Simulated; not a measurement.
# Cl2Co2, r2SCAN50: a self-consistent calculation at fixed positions

Program: an electronic-structure code (development build), plane waves with its own PAW datasets. The cell is a known structure type with other elements put in, then strained and with its atoms displaced. It was generated, and needn't be a real material.

## Input

Lengths are in Å, energies in eV and positions fractional. Keys for the starting density, mixing and convergence are left out.

```yaml
crystal:
  lattice:
    - [1.865809, 3.292175, 0.022225]
    - [-1.857642, 3.28746, -0.071608]
    - [0.127144, -0.038633, 5.098007]
  atoms:
    - { symbol: Cl, position: [0.358811, 0.340087, 0.241096] }
    - { symbol: Cl, position: [0.665236, 0.622152, 0.726211] }
    - { symbol: Co, position: [0.01385, 0.999572, 0.97265], spin: 3.0 }
    - { symbol: Co, position: [0.995398, 0.983809, 0.503494], spin: -3.0 }
kpoints:
  mp_grid: { grid: [3, 3, 2], shift: [0, 0, 0] }
magnetization:
  spin_polarized: true
scf:
  occupations: { method: gaussian, width: 0.0488 }
hamiltonian:
  pseudopotentials: { kind: paw }
  xc: r2scan50
basis:
  ecutwfc: 500
```

## Result

The hybrid ran on the mesh above. Its free energy and density were then corrected to a 6×6×4 mesh, by adding the change that an r2SCAN run showed between the two meshes.

- Free energy: -12424.4680 eV per cell, -3106.1170 eV per atom (its zero depends on the PAW datasets)
- Valence electrons: 48
- k-points at the start of the run: 10
- Spin: collinear
- Total spin moment of the cell: about 0.0 μB

Electrons near each atom are the smooth valence density's integral over a sphere (radii in Å: Cl 1.28, Co 1.39). The spheres may overlap, only waves up to 11 Å⁻¹ are summed, and the values aren't ionic charges. The spin moments are the program's own, from other spheres that don't overlap.

| Atom | Electrons | Spin moment, μB |
|---|---|---|
| Cl 1 | 6.37 | 0.00 |
| Cl 2 | 6.43 | 0.00 |
| Co 3 | 16.41 | 1.92 |
| Co 4 | 16.52 | -1.90 |

Long-wave Fourier components of the smooth valence density, as its integral over the cell times exp(-iG·r), in electrons:

| h k l | d, Å | Re | Im |
|---|---|---|---|
| 0 0 1 | 5.093 | -0.73 | 2.87 |
| 1 1 0 | 3.289 | 24.2 | 0.52 |
| 1 0 0 | 3.242 | 21.8 | -0.42 |
| 0 1 0 | 3.234 | 21.3 | 0.78 |
| 0 1 -1 | 2.795 | 4.96 | -3.53 |
| 1 1 -1 | 2.783 | -6.17 | -4.65 |
| 1 0 1 | 2.781 | -4.98 | 0.84 |
| 1 1 1 | 2.744 | 5.90 | 0.63 |
| 1 0 -1 | 2.691 | 4.51 | -4.61 |
| 0 1 1 | 2.669 | -4.35 | 0.20 |
| 0 0 2 | 2.546 | 17.3 | 2.32 |
| 0 1 -2 | 2.052 | 20.9 | -2.03 |
| 1 0 2 | 2.039 | 21.4 | 2.62 |
| 1 1 -2 | 2.029 | 19.8 | -2.56 |

This state isn't known to be the ground state.
